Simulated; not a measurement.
# Co4Cl8H4, LDA: a self-consistent calculation at fixed positions

Program: an electronic-structure code (development build), plane waves with its own PAW datasets. The cell is a known structure type with other elements put in, at an estimated volume. It was generated, and needn't be a real material.

## Input

Lengths are in Å, energies in eV and positions fractional. Keys for the starting density, mixing and convergence are left out.

```yaml
crystal:
  lattice:
    - [6.098287, 0.0, 0.0]
    - [3.049144, -5.865799, 0.0]
    - [0.597174, 0.0, -9.713633]
  atoms:
    - { symbol: Co, position: [0.32971, 0.73732, 0.42199], spin: 3.0 }
    - { symbol: Co, position: [0.93297, 0.73732, 0.07801], spin: -3.0 }
    - { symbol: Co, position: [0.67029, 0.26268, 0.57801], spin: -3.0 }
    - { symbol: Co, position: [0.06703, 0.26268, 0.92199], spin: 3.0 }
    - { symbol: Cl, position: [0.96452, 0.77844, 0.41871] }
    - { symbol: Cl, position: [0.25704, 0.77844, 0.08129] }
    - { symbol: Cl, position: [0.03548, 0.22156, 0.58129] }
    - { symbol: Cl, position: [0.74296, 0.22156, 0.91871] }
    - { symbol: Cl, position: [0.43754, 0.63738, 0.643] }
    - { symbol: Cl, position: [0.92508, 0.63738, 0.857] }
    - { symbol: Cl, position: [0.56246, 0.36262, 0.357] }
    - { symbol: Cl, position: [0.07492, 0.36262, 0.143] }
    - { symbol: H, position: [0.418, 0.88, 0.367] }
    - { symbol: H, position: [0.702, 0.88, 0.133] }
    - { symbol: H, position: [0.582, 0.12, 0.633] }
    - { symbol: H, position: [0.298, 0.12, 0.867] }
kpoints:
  mp_grid: { grid: [4, 3, 2], shift: [0.0, 0.5, 0.5] }
magnetization:
  spin_polarized: true
scf:
  occupations: { method: methfessel_paxton, width: 0.1838 }
hamiltonian:
  pseudopotentials: { kind: paw }
  xc: lda
basis:
  ecutwfc: 420
```

## Result

- Free energy: -28663.2795 eV per cell, -1791.4550 eV per atom (its zero depends on the PAW datasets)
- Energy extrapolated to zero smearing: -28663.2959 eV per cell
- Valence electrons: 128
- k-points at the start of the run: 12
- Spin: collinear
- Total spin moment of the cell: about 0.0 μB

Electrons near each atom are the smooth valence density's integral over a sphere (radii in Å: Co 1.39, Cl 1.28, H 0.66). The spheres may overlap, only waves up to 11 Å⁻¹ are summed, and the values aren't ionic charges. The spin moments are the program's own, from other spheres that don't overlap.

| Atom | Electrons | Spin moment, μB |
|---|---|---|
| Co 1 | 16.84 | 1.25 |
| Co 2 | 16.84 | -1.25 |
| Co 3 | 16.84 | -1.25 |
| Co 4 | 16.84 | 1.25 |
| Cl 5 | 6.16 | 0.09 |
| Cl 6 | 6.16 | -0.09 |
| Cl 7 | 6.16 | -0.09 |
| Cl 8 | 6.16 | 0.09 |
| Cl 9 | 6.15 | 0.00 |
| Cl 10 | 6.15 | 0.00 |
| Cl 11 | 6.15 | 0.00 |
| Cl 12 | 6.15 | 0.00 |
| H 13 | 0.72 | -0.04 |
| H 14 | 0.72 | 0.04 |
| H 15 | 0.72 | 0.04 |
| H 16 | 0.72 | -0.04 |

Long-wave Fourier components of the smooth valence density, as its integral over the cell times exp(-iG·r), in electrons:

| h k l | d, Å | Re | Im |
|---|---|---|---|
| 0 1 0 | 5.866 | -13.3 | 0.00 |
| 1 1 0 | 5.403 | 21.3 | 0.00 |
| 1 0 0 | 5.403 | 21.3 | 0.00 |
| 0 1 1 | 5.021 | 27.3 | 0.00 |
| 0 1 -1 | 5.021 | -27.3 | 0.00 |
| 0 0 2 | 4.857 | 39.0 | 0.00 |
| 1 1 1 | 4.835 | -28.8 | 0.00 |
| 1 0 1 | 4.835 | 28.8 | 0.00 |
| 1 1 -1 | 4.616 | -49.3 | 0.00 |
| 1 0 -1 | 4.616 | 49.3 | 0.00 |
| 0 1 2 | 3.741 | 1.63 | 0.00 |
| 0 1 -2 | 3.741 | 1.63 | 0.00 |
| 1 1 2 | 3.714 | 26.0 | 0.00 |
| 1 0 2 | 3.714 | 26.1 | 0.00 |

This state isn't known to be the ground state.
